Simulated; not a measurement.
# Fe5YSnC3Mn, r2SCAN: a self-consistent calculation at fixed positions

Program: an electronic-structure code (development build), plane waves with its own PAW datasets. The cell is a stack of two films. It was generated, and needn't be a real material.

## Input

Lengths are in Å, energies in eV and positions fractional. Keys for the starting density, mixing and convergence are left out.

```yaml
crystal:
  lattice:
    - [4.622552, -0.006288, -0.009551]
    - [-0.005743, 4.245309, -0.01163]
    - [-0.01827, -0.024361, 8.84284]
  atoms:
    - { symbol: Fe, position: [0.764274, 0.416861, 0.167763] }
    - { symbol: Fe, position: [0.290011, 0.469223, 0.149727] }
    - { symbol: Fe, position: [0.035269, 0.461349, 0.382595] }
    - { symbol: "Y", position: [0.521845, 0.940653, 0.389262] }
    - { symbol: Fe, position: [0.542429, 0.926036, 0.091629] }
    - { symbol: Fe, position: [0.014319, 0.951208, 0.224354] }
    - { symbol: Sn, position: [0.25811, 0.861613, 0.848805] }
    - { symbol: C, position: [0.254949, 0.376681, 0.853548] }
    - { symbol: C, position: [0.235176, 0.902437, 0.596861] }
    - { symbol: C, position: [0.756173, 0.87511, 0.862465] }
    - { symbol: Mn, position: [0.733598, 0.366215, 0.589134] }
kpoints:
  mp_grid: { grid: [4, 4, 2], shift: [0.0, 0.0, 0.0] }
magnetization:
  spin_polarized: false
scf:
  occupations: { method: fermi_dirac }
  lower_state_search: "off"
hamiltonian:
  pseudopotentials: { kind: paw }
  xc: r2scan
basis:
  ecutwfc: 500
```

## Result

- Free energy: -36962.8215 eV per cell, -3360.2565 eV per atom (its zero depends on the PAW datasets)
- Energy extrapolated to zero smearing: -36962.4866 eV per cell
- Valence electrons: 132
- k-points at the start of the run: 20
- Spin: not polarised

Electrons near each atom are the smooth valence density's integral over a sphere (radii in Å: Fe 1.40, Y 1.40, Sn 1.40, C 1.06, Mn 1.40). The spheres may overlap, only waves up to 11 Å⁻¹ are summed, and the values aren't ionic charges.

| Atom | Electrons |
|---|---|
| Fe 1 | 16.05 |
| Fe 2 | 15.97 |
| Fe 3 | 15.78 |
| Y 4 | 9.15 |
| Fe 5 | 15.97 |
| Fe 6 | 15.89 |
| Sn 7 | 12.60 |
| C 8 | 3.42 |
| C 9 | 3.33 |
| C 10 | 3.29 |
| Mn 11 | 13.99 |

Long-wave Fourier components of the smooth valence density, as its integral over the cell times exp(-iG·r), in electrons:

| h k l | d, Å | Re | Im |
|---|---|---|---|
| 0 0 1 | 8.843 | 10.0 | -39.7 |
| 1 0 0 | 4.622 | 2.50 | -0.59 |
| 0 0 2 | 4.421 | -14.0 | -18.3 |
| 0 1 0 | 4.245 | -5.16 | 0.76 |
| 1 0 -1 | 4.104 | -17.7 | -0.94 |
| 1 0 1 | 4.090 | -9.30 | -19.8 |
| 0 1 -1 | 3.835 | 14.9 | 3.62 |
| 0 1 1 | 3.819 | 8.09 | 19.8 |
| 1 0 -2 | 3.202 | -34.5 | -8.46 |
| 1 0 2 | 3.188 | 3.09 | 21.5 |
| 1 -1 0 | 3.131 | -26.5 | 0.44 |
| 1 1 0 | 3.123 | 1.55 | -10.6 |
| 0 1 -2 | 3.071 | 10.4 | -12.0 |
| 0 1 2 | 3.054 | -13.7 | 7.29 |

This state isn't known to be the ground state.
